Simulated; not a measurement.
# PCa3Cl3S, r2SCAN: a self-consistent calculation at fixed positions

Program: an electronic-structure code (development build), plane waves with its own PAW datasets. The cell is a crystal's, with a point defect. It was generated, and needn't be a real material.

## Input

Lengths are in Å, energies in eV and positions fractional. Keys for the starting density, mixing and convergence are left out.

```yaml
crystal:
  lattice:
    - [5.835626, -0.004897, -0.017889]
    - [-0.004897, 5.885318, 0.014168]
    - [-0.017889, 0.014168, 5.912801]
  atoms:
    - { symbol: P, position: [0.004299, 0.997998, 0.993286] }
    - { symbol: Ca, position: [0.512657, 0.005225, 0.006985] }
    - { symbol: Ca, position: [0.995749, 0.495951, 0.002309] }
    - { symbol: Ca, position: [0.007417, 0.004815, 0.507418] }
    - { symbol: Cl, position: [0.005147, 0.515577, 0.509839] }
    - { symbol: Cl, position: [0.495437, 0.992482, 0.490918] }
    - { symbol: Cl, position: [0.497893, 0.498081, 0.9948] }
    - { symbol: S, position: [0.523395, 0.45373, 0.419842] }
kpoints:
  mp_grid: { grid: [3, 3, 3], shift: [0.5, 0.0, 0.0] }
magnetization:
  spin_polarized: false
scf:
  occupations: { method: fermi_dirac }
  lower_state_search: "off"
hamiltonian:
  pseudopotentials: { kind: paw }
  xc: r2scan
basis:
  ecutwfc: 500
```

## Result

- Free energy: -10392.4702 eV per cell, -1299.0588 eV per atom (its zero depends on the PAW datasets)
- Energy extrapolated to zero smearing: -10392.4039 eV per cell
- Valence electrons: 62
- k-points at the start of the run: 14
- Spin: not polarised

Electrons near each atom are the smooth valence density's integral over a sphere (radii in Å: P 1.39, Ca 1.40, Cl 1.28, S 1.32). The spheres may overlap, only waves up to 11 Å⁻¹ are summed, and the values aren't ionic charges.

| Atom | Electrons |
|---|---|
| P 1 | 4.51 |
| Ca 2 | 8.33 |
| Ca 3 | 8.32 |
| Ca 4 | 8.32 |
| Cl 5 | 6.22 |
| Cl 6 | 6.22 |
| Cl 7 | 6.23 |
| S 8 | 5.00 |

Long-wave Fourier components of the smooth valence density, as its integral over the cell times exp(-iG·r), in electrons:

| h k l | d, Å | Re | Im |
|---|---|---|---|
| 0 0 1 | 5.913 | 2.00 | -2.03 |
| 0 1 0 | 5.885 | 1.66 | -1.26 |
| 1 0 0 | 5.835 | 1.55 | 0.64 |
| 0 1 1 | 4.181 | -5.82 | 1.29 |
| 1 0 -1 | 4.166 | -5.45 | -2.22 |
| 0 1 -1 | 4.161 | -4.62 | -1.27 |
| 1 -1 0 | 4.147 | -5.05 | -1.78 |
| 1 0 1 | 4.141 | -4.75 | 3.68 |
| 1 1 0 | 4.140 | -4.62 | 0.78 |
| 1 -1 -1 | 3.408 | -5.47 | 2.08 |
| 1 1 -1 | 3.393 | -6.54 | 0.91 |
| 1 1 1 | 3.390 | -6.13 | -0.30 |
| 1 -1 1 | 3.383 | -6.76 | 1.17 |
| 0 0 2 | 2.956 | 29.9 | 1.38 |

This state isn't known to be the ground state.
